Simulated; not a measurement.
# ZnSc, PBE: a self-consistent calculation at fixed positions

Program: an electronic-structure code (development build), plane waves with its own PAW datasets. The cell matches entry 1527719 of the Crystallography Open Database, at 1.023 times its volume per atom.

## Input

Lengths are in Å, energies in eV and positions fractional. Keys for the starting density, mixing and convergence are left out.

```yaml
crystal:
  lattice:
    - [3.375069, 0.0, 0.0]
    - [0.0, 3.375069, 0.0]
    - [0.0, 0.0, 3.375069]
  atoms:
    - { symbol: Zn, position: [0.5, 0.5, 0.5] }
    - { symbol: Sc, position: [0.0, 0.0, 0.0] }
kpoints:
  mp_grid: { grid: [5, 5, 5], shift: [0.0, 0.0, 0.0] }
magnetization:
  spin_polarized: false
scf:
  occupations: { method: fermi_dirac }
  lower_state_search: "off"
hamiltonian:
  pseudopotentials: { kind: paw }
  xc: pbe
basis:
  ecutwfc: 420
```

## Result

- Free energy: -5455.6224 eV per cell, -2727.8112 eV per atom (its zero depends on the PAW datasets)
- Energy extrapolated to zero smearing: -5455.5859 eV per cell
- Valence electrons: 23
- k-points at the start of the run: 10
- Spin: not polarised

Electrons near each atom are the smooth valence density's integral over a sphere (radii in Å: Zn 1.40, Sc 1.40). The spheres may overlap, only waves up to 11 Å⁻¹ are summed, and the values aren't ionic charges.

| Atom | Electrons |
|---|---|
| Zn 1 | 11.27 |
| Sc 2 | 9.49 |

Long-wave Fourier components of the smooth valence density, as its integral over the cell times exp(-iG·r), in electrons:

| h k l | d, Å | Re | Im |
|---|---|---|---|
| 0 0 1 | 3.375 | -2.09 | 0.00 |
| 0 1 0 | 3.375 | -2.09 | 0.00 |
| 1 0 0 | 3.375 | -2.09 | 0.00 |
| 0 1 1 | 2.386 | 12.3 | 0.00 |
| 0 1 -1 | 2.386 | 12.3 | 0.00 |
| 1 0 1 | 2.386 | 12.3 | 0.00 |
| 1 0 -1 | 2.386 | 12.3 | 0.00 |
| 1 1 0 | 2.386 | 12.3 | 0.00 |
| 1 -1 0 | 2.386 | 12.3 | 0.00 |
| 1 1 1 | 1.949 | -2.18 | 0.00 |
| 1 1 -1 | 1.949 | -2.18 | 0.00 |
| 1 -1 1 | 1.949 | -2.18 | 0.00 |
| 1 -1 -1 | 1.949 | -2.18 | 0.00 |
| 0 0 2 | 1.688 | 8.59 | 0.00 |

This state isn't known to be the ground state.
